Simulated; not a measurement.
# Mn12Dy, r2SCAN: a self-consistent calculation at fixed positions

Program: an electronic-structure code (development build), plane waves with its own PAW datasets. The cell matches entry 2310319 of the Crystallography Open Database, at 1.048 times its volume per atom.

## Input

Lengths are in Å, energies in eV and positions fractional. Keys for the starting density, mixing and convergence are left out.

```yaml
crystal:
  lattice:
    - [-4.40345377, 4.40345377, 2.41758246]
    - [4.40345377, -4.40345377, 2.41758246]
    - [4.40345377, 4.40345377, -2.41758246]
  atoms:
    - { symbol: Mn, position: [0.5, 0.281, 0.781] }
    - { symbol: Mn, position: [0.281, 0.5, 0.781] }
    - { symbol: Mn, position: [0.5, 0.719, 0.219] }
    - { symbol: Mn, position: [0.719, 0.5, 0.219] }
    - { symbol: Mn, position: [0.5, 0.5, 0.5] }
    - { symbol: Mn, position: [0.5, 0.0, 0.0] }
    - { symbol: Mn, position: [0.0, 0.0, 0.5] }
    - { symbol: Mn, position: [0.0, 0.5, 0.0] }
    - { symbol: Dy, position: [0.0, 0.0, 0.0] }
    - { symbol: Mn, position: [0.0, 0.349, 0.349] }
    - { symbol: Mn, position: [0.349, 0.0, 0.349] }
    - { symbol: Mn, position: [0.0, 0.651, 0.651] }
    - { symbol: Mn, position: [0.651, 0.0, 0.651] }
kpoints:
  mp_grid: { grid: [4, 4, 3], shift: [0.0, 0.0, 0.0] }
magnetization:
  spin_polarized: false
scf:
  occupations: { method: methfessel_paxton, width: 0.1504 }
  lower_state_search: standard
hamiltonian:
  pseudopotentials: { kind: paw }
  xc: r2scan
basis:
  ecutwfc: 500
```

## Result

- Free energy: -57449.8968 eV per cell, -4419.2228 eV per atom (its zero depends on the PAW datasets)
- Energy extrapolated to zero smearing: -57449.8919 eV per cell
- Valence electrons: 200
- k-points at the start of the run: 17
- Spin: not polarised

Electrons near each atom are the smooth valence density's integral over a sphere (radii in Å: Mn 1.40, Dy 1.40). The spheres may overlap, only waves up to 11 Å⁻¹ are summed, and the values aren't ionic charges.

| Atom | Electrons |
|---|---|
| Mn 1 | 14.62 |
| Mn 2 | 14.62 |
| Mn 3 | 14.62 |
| Mn 4 | 14.62 |
| Mn 5 | 14.83 |
| Mn 6 | 14.83 |
| Mn 7 | 14.83 |
| Mn 8 | 14.83 |
| Dy 9 | 17.83 |
| Mn 10 | 14.42 |
| Mn 11 | 14.42 |
| Mn 12 | 14.42 |
| Mn 13 | 14.42 |

Long-wave Fourier components of the smooth valence density, as its integral over the cell times exp(-iG·r), in electrons:

| h k l | d, Å | Re | Im |
|---|---|---|---|
| 0 0 1 | 6.227 | -3.64 | 0.00 |
| 1 -1 0 | 6.227 | -3.64 | 0.00 |
| 1 -1 1 | 4.404 | -15.5 | 0.00 |
| 1 -1 -1 | 4.404 | -15.5 | 0.00 |
| 0 1 0 | 4.238 | -3.74 | 0.00 |
| 0 1 -1 | 4.238 | -3.74 | 0.00 |
| 1 0 0 | 4.238 | -3.74 | 0.00 |
| 1 0 -1 | 4.238 | -3.74 | 0.00 |
| 0 0 2 | 3.114 | 2.41 | 0.00 |
| 2 -2 0 | 3.114 | 2.40 | 0.00 |
| 0 1 1 | 3.054 | 9.13 | 0.00 |
| 0 1 -2 | 3.054 | 9.12 | 0.00 |
| 1 0 1 | 3.054 | 9.13 | 0.00 |
| 1 0 -2 | 3.054 | 9.12 | 0.00 |

This state isn't known to be the ground state.
